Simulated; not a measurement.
# Tl2Se4Ga2, a composed functional: a self-consistent calculation at fixed positions

Program: an electronic-structure code (development build), plane waves with its own PAW datasets. The cell is a crystal's, with a point defect. It was generated, and needn't be a real material.

## Input

Lengths are in Å, energies in eV and positions fractional. Keys for the starting density, mixing and convergence are left out.

```yaml
crystal:
  lattice:
    - [-0.001102, -0.016055, 6.486636]
    - [4.079755, -4.066153, 3.252701]
    - [4.088506, 4.073802, -3.254084]
  atoms:
    - { symbol: Tl, position: [0.220301, 0.016913, 0.952909] }
    - { symbol: Se, position: [0.727807, 0.02241, 0.001835] }
    - { symbol: Ga, position: [0.733027, 0.530821, 0.466492] }
    - { symbol: Ga, position: [0.217691, 0.510889, 0.476774] }
    - { symbol: Tl, position: [0.653013, 0.497587, 0.791939] }
    - { symbol: Se, position: [0.19965, 0.146194, 0.472718] }
    - { symbol: Se, position: [0.348691, 0.511066, 0.19411] }
    - { symbol: Se, position: [0.866764, 0.800645, 0.481313] }
kpoints:
  mp_grid: { grid: [2, 2, 2], shift: [0, 0, 0] }
magnetization:
  spin_polarized: false
scf:
  occupations: { method: fermi_dirac, width: 0.0171 }
hamiltonian:
  pseudopotentials: { kind: paw }
  xc: { preset: r2scan0, exx: 0.23 }
basis:
  ecutwfc: 500
```

## Result

The hybrid ran on the mesh above. Its free energy and density were then corrected to a 4×3×3 mesh, by adding the change that an r2SCAN run showed between the two meshes.

- Free energy: -52400.0433 eV per cell, -6550.0054 eV per atom (its zero depends on the PAW datasets)
- Valence electrons: 116
- k-points at the start of the run: 8
- Spin: not polarised

Electrons near each atom are the smooth valence density's integral over a sphere (radii in Å: Tl 1.40, Se 1.40, Ga 1.40). The spheres may overlap, only waves up to 11 Å⁻¹ are summed, and the values aren't ionic charges.

| Atom | Electrons |
|---|---|
| Tl 1 | 11.14 |
| Se 2 | 14.68 |
| Ga 3 | 12.17 |
| Ga 4 | 12.44 |
| Tl 5 | 11.32 |
| Se 6 | 14.87 |
| Se 7 | 15.05 |
| Se 8 | 15.26 |

Long-wave Fourier components of the smooth valence density, as the integral over the cell of the density times exp(-iG·r), in electrons:

| h k l | d, Å | Re | Im |
|---|---|---|---|
| 0 0 1 | 5.766 | -18.6 | -8.29 |
| 0 1 0 | 5.755 | -9.62 | 2.85 |
| 1 1 -1 | 5.081 | 2.56 | 4.84 |
| 1 0 -1 | 5.080 | -3.05 | 4.56 |
| 1 1 0 | 5.079 | -1.61 | 6.92 |
| 1 0 0 | 5.057 | 0.76 | -1.93 |
| 0 1 1 | 4.084 | 24.6 | 0.41 |
| 0 1 -1 | 4.062 | 21.7 | -14.6 |
| 2 1 -1 | 3.243 | 2.70 | -11.8 |
| 1 0 -2 | 3.186 | 24.0 | -1.19 |
| 1 2 0 | 3.181 | -30.0 | -1.76 |
| 1 1 -2 | 3.180 | -37.0 | 11.2 |
| 1 1 1 | 3.179 | 33.3 | 4.76 |
| 1 2 -1 | 3.176 | 27.6 | 0.47 |

This state isn't known to be the ground state.
